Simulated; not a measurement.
# Y2GeMgO6, r2SCAN with spin-orbit coupling: a self-consistent calculation at fixed positions

Program: an electronic-structure code (development build), plane waves with its own PAW datasets. The cell is a known structure type with other elements put in, at an estimated volume. It was generated, and needn't be a real material.

## Input

Lengths are in Å, energies in eV and positions fractional. Keys for the starting density, mixing and convergence are left out.

```yaml
crystal:
  lattice:
    - [2.731096, 1.576797, 4.402621]
    - [-2.731096, 1.576797, 4.402621]
    - [0.0, -3.153595, 4.402621]
  atoms:
    - { symbol: "Y", position: [0.752, 0.752, 0.752] }
    - { symbol: Ge, position: [0.503, 0.503, 0.503] }
    - { symbol: Mg, position: [0.0, 0.0, 0.0] }
    - { symbol: O, position: [0.69, 0.255, 0.789] }
    - { symbol: O, position: [0.789, 0.69, 0.255] }
    - { symbol: O, position: [0.255, 0.789, 0.69] }
    - { symbol: O, position: [0.208, 0.324, 0.735] }
    - { symbol: O, position: [0.735, 0.208, 0.324] }
    - { symbol: O, position: [0.324, 0.735, 0.208] }
    - { symbol: "Y", position: [0.248, 0.248, 0.248] }
kpoints:
  mp_grid: { grid: [4, 4, 4], shift: [0.5, 0.5, 0.5] }
magnetization:
  noncollinear: true
  spin_orbit: true
scf:
  occupations: { method: fermi_dirac }
hamiltonian:
  pseudopotentials: { kind: paw_fr }
  xc: r2scan
basis:
  ecutwfc: 500
```

## Result

- Free energy: -17362.1773 eV per cell, -1736.2177 eV per atom (its zero depends on the PAW datasets)
- Energy extrapolated to zero smearing: -17362.1773 eV per cell
- Valence electrons: 82
- k-points at the start of the run: 12
- Spin: spinor wavefunctions, with every site's spin moment under 0.01 μB

Electrons near each atom are the smooth valence density's integral over a sphere (radii in Å: Y 1.40, Ge 1.40, Mg 1.40, O 0.95). The spheres may overlap, only waves up to 11 Å⁻¹ are summed, and the values aren't ionic charges.

| Atom | Electrons |
|---|---|
| Y 1 | 8.60 |
| Ge 2 | 15.22 |
| Mg 3 | 9.92 |
| O 4 | 5.80 |
| O 5 | 5.80 |
| O 6 | 5.80 |
| O 7 | 5.79 |
| O 8 | 5.79 |
| O 9 | 5.79 |
| Y 10 | 8.56 |

Long-wave Fourier components of the smooth valence density, as its integral over the cell times exp(-iG·r), in electrons:

| h k l | d, Å | Re | Im |
|---|---|---|---|
| 0 1 0 | 4.453 | -5.22 | 0.42 |
| 1 0 0 | 4.453 | -5.22 | 0.42 |
| 0 0 1 | 4.453 | -5.22 | 0.42 |
| 1 1 1 | 4.403 | -6.91 | 0.61 |
| 0 1 1 | 3.846 | 14.7 | 0.23 |
| 1 1 0 | 3.846 | 14.7 | 0.23 |
| 1 0 1 | 3.846 | 14.7 | 0.23 |
| 1 0 -1 | 2.731 | 15.8 | -0.74 |
| 0 1 -1 | 2.731 | 15.8 | 0.74 |
| 1 -1 0 | 2.731 | 15.8 | 0.74 |
| 1 2 1 | 2.708 | 17.7 | -0.15 |
| 2 1 1 | 2.708 | 17.7 | -0.15 |
| 1 1 2 | 2.708 | 17.7 | -0.15 |
| 1 1 -1 | 2.328 | -0.80 | -0.47 |

This state isn't known to be the ground state.
